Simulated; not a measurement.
# As4Na12, a composed functional: a self-consistent calculation at fixed positions

Program: an electronic-structure code (development build), plane waves with its own PAW datasets. The cell is a slab in vacuum. It was generated, and needn't be a real material.

## Input

Lengths are in Å, energies in eV and positions fractional. Keys for the starting density, mixing and convergence are left out.

```yaml
crystal:
  lattice:
    - [5.057023, 0.0, 0.0]
    - [-0.069164, -8.849184, 0.0]
    - [0.0, 0.0, 24.27529725]
  atoms:
    - { symbol: As, position: [0.04564, 0.238636, 0.39711739] }
    - { symbol: As, position: [0.590858, 0.237986, 0.58020732] }
    - { symbol: As, position: [0.557877, 0.766342, 0.3530216] }
    - { symbol: As, position: [0.040192, 0.769238, 0.51883178] }
    - { symbol: Na, position: [0.553619, 0.279165, 0.47218449] }
    - { symbol: Na, position: [0.094566, 0.261985, 0.64984981] }
    - { symbol: Na, position: [0.57078, 0.726605, 0.47536553] }
    - { symbol: Na, position: [0.057308, 0.755407, 0.63301484] }
    - { symbol: Na, position: [0.075024, 0.575171, 0.40002044] }
    - { symbol: Na, position: [0.609109, 0.585268, 0.59566689] }
    - { symbol: Na, position: [0.566646, 0.083755, 0.3526615] }
    - { symbol: Na, position: [0.107246, 0.076261, 0.53034991] }
    - { symbol: Na, position: [0.10599, 0.90971, 0.41621647] }
    - { symbol: Na, position: [0.621836, 0.929269, 0.58823819] }
    - { symbol: Na, position: [0.537064, 0.416708, 0.35015019] }
    - { symbol: Na, position: [0.112362, 0.427903, 0.52645636] }
kpoints:
  mp_grid: { grid: [4, 2, 1], shift: [0.0, 0.5, 0.0] }
magnetization:
  spin_polarized: false
scf:
  occupations: { method: fermi_dirac, width: 0.0945 }
  lower_state_search: "off"
hamiltonian:
  pseudopotentials: { kind: paw }
  xc: { exchange: r2scan, correlation: pbe }
efield:
  axis: 3
  dipole_correction: true
  amplitude: 0.009
basis:
  ecutwfc: 500
```

## Result

- Free energy: -37323.7829 eV per cell, -2332.7364 eV per atom (its zero depends on the PAW datasets)
- Energy extrapolated to zero smearing: -37323.6812 eV per cell
- Valence electrons: 168
- k-points at the start of the run: 4
- Spin: not polarised

Electrons near each atom are the smooth valence density's integral over a sphere (radii in Å: As 1.40, Na 1.40). The spheres may overlap, only waves up to 11 Å⁻¹ are summed, and the values aren't ionic charges.

| Atom | Electrons |
|---|---|
| As 1 | 13.95 |
| As 2 | 14.02 |
| As 3 | 13.85 |
| As 4 | 14.09 |
| Na 5 | 8.34 |
| Na 6 | 8.18 |
| Na 7 | 8.38 |
| Na 8 | 8.29 |
| Na 9 | 8.26 |
| Na 10 | 8.24 |
| Na 11 | 8.26 |
| Na 12 | 8.30 |
| Na 13 | 8.30 |
| Na 14 | 8.31 |
| Na 15 | 8.22 |
| Na 16 | 8.24 |

Long-wave Fourier components of the smooth valence density, as the integral over the cell of the density times exp(-iG·r), in electrons:

| h k l | d, Å | Re | Im |
|---|---|---|---|
| 0 0 1 | 24.275 | -136 | -12.3 |
| 0 0 2 | 12.138 | 60.5 | 11.6 |
| 0 1 0 | 8.849 | 2.09 | 0.37 |
| 0 1 1 | 8.314 | 1.18 | -0.61 |
| 0 1 -1 | 8.314 | -5.19 | -0.72 |
| 0 0 3 | 8.092 | 10.9 | 3.45 |
| 0 1 2 | 7.151 | -1.27 | 1.18 |
| 0 1 -2 | 7.151 | 4.57 | 2.69 |
| 0 0 4 | 6.069 | -41.5 | -22.1 |
| 0 1 3 | 5.972 | -1.08 | -2.45 |
| 0 1 -3 | 5.972 | -0.64 | -6.61 |
| 1 0 0 | 5.057 | 0.08 | 0.67 |
| 0 1 4 | 5.005 | 1.58 | 4.49 |
| 0 1 -4 | 5.005 | -2.50 | 11.1 |

This state isn't known to be the ground state.
